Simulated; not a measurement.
# Ru4Si2Zr3, a composed functional: a self-consistent calculation at fixed positions

Program: an electronic-structure code (development build), plane waves with its own PAW datasets. The cell is a known structure type with other elements put in, then strained and with its atoms displaced. It was generated, and needn't be a real material.

## Input

Lengths are in Å, energies in eV and positions fractional. Keys for the starting density, mixing and convergence are left out.

```yaml
crystal:
  lattice:
    - [3.206296, 5.593871, -0.014747]
    - [-3.218717, 5.601043, -0.027169]
    - [0.007759, -0.015116, 3.984732]
  atoms:
    - { symbol: Ru, position: [0.986114, 0.974579, 0.527761] }
    - { symbol: Ru, position: [0.290187, 0.712476, 0.950093] }
    - { symbol: Ru, position: [0.704019, 0.007208, 0.020626] }
    - { symbol: Ru, position: [0.071372, 0.231459, 0.984229] }
    - { symbol: Si, position: [0.360407, 0.296635, 0.97072] }
    - { symbol: Si, position: [0.700311, 0.639244, 0.007463] }
    - { symbol: Zr, position: [0.55215, 0.413067, 0.524763] }
    - { symbol: Zr, position: [0.422035, 0.000993, 0.495692] }
    - { symbol: Zr, position: [0.940943, 0.609975, 0.444012] }
kpoints:
  mp_grid: { grid: [3, 3, 5], shift: [0.0, 0.0, 0.0] }
magnetization:
  spin_polarized: false
scf:
  occupations: { method: methfessel_paxton, width: 0.0801 }
  lower_state_search: "off"
hamiltonian:
  pseudopotentials: { kind: paw }
  xc: { exchange: r2scan, correlation: pbe }
basis:
  ecutwfc: 500
```

## Result

- Free energy: -37422.7356 eV per cell, -4158.0817 eV per atom (its zero depends on the PAW datasets)
- Energy extrapolated to zero smearing: -37422.7349 eV per cell
- Valence electrons: 108
- k-points at the start of the run: 23
- Spin: not polarised

Electrons near each atom are the smooth valence density's integral over a sphere (radii in Å: Ru 1.40, Si 1.40, Zr 1.40). The spheres may overlap, only waves up to 11 Å⁻¹ are summed, and the values aren't ionic charges.

| Atom | Electrons |
|---|---|
| Ru 1 | 15.36 |
| Ru 2 | 15.43 |
| Ru 3 | 15.75 |
| Ru 4 | 15.52 |
| Si 5 | 4.99 |
| Si 6 | 4.18 |
| Zr 7 | 10.27 |
| Zr 8 | 10.28 |
| Zr 9 | 10.39 |

Long-wave Fourier components of the smooth valence density, as its integral over the cell times exp(-iG·r), in electrons:

| h k l | d, Å | Re | Im |
|---|---|---|---|
| 1 1 0 | 5.597 | 7.90 | 4.07 |
| 0 1 0 | 5.578 | 17.0 | 1.77 |
| 1 0 0 | 5.567 | 7.42 | -2.34 |
| 0 0 1 | 3.985 | 4.45 | 3.97 |
| 1 1 -1 | 3.258 | -4.21 | -11.0 |
| 0 1 -1 | 3.253 | 1.55 | -4.06 |
| 1 0 -1 | 3.241 | -6.97 | -5.30 |
| 1 0 1 | 3.240 | 3.83 | -6.85 |
| 1 1 1 | 3.235 | -0.26 | 5.36 |
| 0 1 1 | 3.231 | 1.26 | -3.14 |
| 1 2 0 | 3.230 | -9.23 | 14.5 |
| 2 1 0 | 3.224 | -15.8 | -14.1 |
| 1 -1 0 | 3.212 | 1.22 | 7.98 |
| 2 2 0 | 2.799 | 13.6 | 8.93 |

This state isn't known to be the ground state.
